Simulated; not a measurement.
# Br6S2, a composed functional: a self-consistent calculation at fixed positions

Program: an electronic-structure code (development build), plane waves with its own PAW datasets. The cell is a known structure type with other elements put in, at an estimated volume. It was generated, and needn't be a real material.

## Input

Lengths are in Å, energies in eV and positions fractional. Keys for the starting density, mixing and convergence are left out.

```yaml
crystal:
  lattice:
    - [3.491517, 6.034173, 0.0]
    - [3.491517, -6.034173, 0.0]
    - [2.329967, 0.0, -6.172601]
  atoms:
    - { symbol: Br, position: [0.224, 0.224, 0.798] }
    - { symbol: Br, position: [0.776, 0.776, 0.202] }
    - { symbol: Br, position: [0.962, 0.6, 0.736] }
    - { symbol: Br, position: [0.4, 0.038, 0.264] }
    - { symbol: Br, position: [0.038, 0.4, 0.264] }
    - { symbol: Br, position: [0.6, 0.962, 0.736] }
    - { symbol: S, position: [0.175, 0.825, 0.0] }
    - { symbol: S, position: [0.825, 0.175, 0.0] }
kpoints:
  mp_grid: { grid: [2, 2, 2], shift: [0, 0, 0] }
magnetization:
  spin_polarized: false
scf:
  occupations: { method: fermi_dirac }
hamiltonian:
  pseudopotentials: { kind: paw }
  xc:
    exchange: pbe
    correlation: pbe
    exx: [{ coeff: 0.363, omega: 0.663 }, { coeff: 0.034 }]
total_charge: -2
basis:
  ecutwfc: 420
```

## Result

The hybrid ran on the mesh above. Its free energy and density were then corrected to a 3×3×3 mesh, by adding the change that a PBE run showed between the two meshes.

- Free energy: -18509.0411 eV per cell, -2313.6301 eV per atom (its zero depends on the PAW datasets)
- Valence electrons: 56
- k-points at the start of the run: 6
- Spin: not polarised

Electrons near each atom are the smooth valence density's integral over a sphere (radii in Å: Br 1.40, S 1.32). The spheres may overlap, only waves up to 11 Å⁻¹ are summed, and the values aren't ionic charges.

| Atom | Electrons |
|---|---|
| Br 1 | 6.06 |
| Br 2 | 6.06 |
| Br 3 | 6.03 |
| Br 4 | 6.03 |
| Br 5 | 6.03 |
| Br 6 | 6.03 |
| S 7 | 4.97 |
| S 8 | 4.97 |

Long-wave Fourier components of the smooth valence density, as its integral over the cell times exp(-iG·r), in electrons:

| h k l | d, Å | Re | Im |
|---|---|---|---|
| 0 0 1 | 6.173 | 11.0 | 0.00 |
| 1 -1 0 | 6.034 | -8.84 | 0.00 |
| 0 1 0 | 5.745 | 7.79 | 0.00 |
| 1 0 0 | 5.745 | 7.79 | 0.00 |
| 0 1 1 | 5.062 | 5.52 | 0.00 |
| 1 0 1 | 5.062 | 5.52 | 0.00 |
| 1 -1 1 | 4.315 | -0.76 | 0.00 |
| 1 -1 -1 | 4.315 | -0.76 | 0.00 |
| 0 1 -1 | 3.675 | 2.29 | 0.00 |
| 1 0 -1 | 3.675 | 2.29 | 0.00 |
| 1 1 1 | 3.431 | 2.04 | 0.00 |
| 1 -2 0 | 3.425 | -7.42 | 0.00 |
| 2 -1 0 | 3.425 | -7.42 | 0.00 |
| 1 1 0 | 3.267 | -12.7 | 0.00 |

This state isn't known to be the ground state.
